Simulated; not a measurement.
# Mn2VGaZr2Si2Ir4, PBE: a self-consistent calculation at fixed positions

Program: an electronic-structure code (development build), plane waves with its own PAW datasets. The cell is a stack of two films. It was generated, and needn't be a real material.

## Input

Lengths are in Å, energies in eV and positions fractional. Keys for the starting density, mixing and convergence are left out.

```yaml
crystal:
  lattice:
    - [4.425773, -0.051915, -0.058375]
    - [2.257846, -3.784893, -0.029791]
    - [-0.151358, 0.001806, 11.003589]
  atoms:
    - { symbol: Mn, position: [0.107701, 0.973198, 0.267609] }
    - { symbol: Mn, position: [0.495608, 0.266032, 0.115614] }
    - { symbol: V, position: [0.110495, 0.96647, 0.051948] }
    - { symbol: Ga, position: [0.771438, 0.610208, 0.198853] }
    - { symbol: Zr, position: [0.33306, 0.325845, 0.38524] }
    - { symbol: Zr, position: [0.682176, 0.618829, 0.719708] }
    - { symbol: Si, position: [0.031833, 0.945517, 0.529126] }
    - { symbol: Si, position: [0.343753, 0.302672, 0.885367] }
    - { symbol: Ir, position: [0.338157, 0.337097, 0.622267] }
    - { symbol: Ir, position: [0.717112, 0.6447, 0.955994] }
    - { symbol: Ir, position: [0.698125, 0.677829, 0.474483] }
    - { symbol: Ir, position: [0.992236, 0.992204, 0.789954] }
kpoints:
  mp_grid: { grid: [5, 5, 2], shift: [0.5, 0.0, 0.0] }
magnetization:
  spin_polarized: false
scf:
  occupations: { method: fermi_dirac }
  lower_state_search: "off"
hamiltonian:
  pseudopotentials: { kind: paw }
  xc: pbe
basis:
  ecutwfc: 420
```

## Result

- Free energy: -71877.0564 eV per cell, -5989.7547 eV per atom (its zero depends on the PAW datasets)
- Energy extrapolated to zero smearing: -71876.9053 eV per cell
- Valence electrons: 156
- k-points at the start of the run: 26
- Spin: not polarised

Electrons near each atom are the smooth valence density's integral over a sphere (radii in Å: Mn 1.40, V 1.40, Ga 1.40, Zr 1.40, Si 1.40, Ir 1.40). The spheres may overlap, only waves up to 11 Å⁻¹ are summed, and the values aren't ionic charges.

| Atom | Electrons |
|---|---|
| Mn 1 | 14.66 |
| Mn 2 | 14.59 |
| V 3 | 12.31 |
| Ga 4 | 12.26 |
| Zr 5 | 10.38 |
| Zr 6 | 10.55 |
| Si 7 | 3.61 |
| Si 8 | 3.48 |
| Ir 9 | 16.18 |
| Ir 10 | 16.10 |
| Ir 11 | 16.24 |
| Ir 12 | 16.11 |

Long-wave Fourier components of the smooth valence density, as its integral over the cell times exp(-iG·r), in electrons:

| h k l | d, Å | Re | Im |
|---|---|---|---|
| 0 0 1 | 11.001 | 5.55 | -4.46 |
| 0 0 2 | 5.500 | -2.68 | -11.8 |
| 1 1 0 | 3.853 | -3.45 | -10.3 |
| 1 0 0 | 3.773 | -0.52 | 8.24 |
| 0 1 0 | 3.758 | -2.71 | 6.69 |
| 0 0 3 | 3.667 | -2.90 | -7.26 |
| 1 1 -1 | 3.663 | 17.0 | -7.88 |
| 1 1 1 | 3.610 | 10.7 | -6.68 |
| 1 0 -1 | 3.595 | 11.9 | 6.88 |
| 0 1 1 | 3.557 | 9.50 | -0.41 |
| 0 1 -1 | 3.556 | 12.7 | 6.39 |
| 1 0 1 | 3.544 | 2.71 | 9.20 |
| 1 1 -2 | 3.191 | -30.0 | -0.10 |
| 1 0 -2 | 3.146 | -10.8 | -7.11 |

This state isn't known to be the ground state.
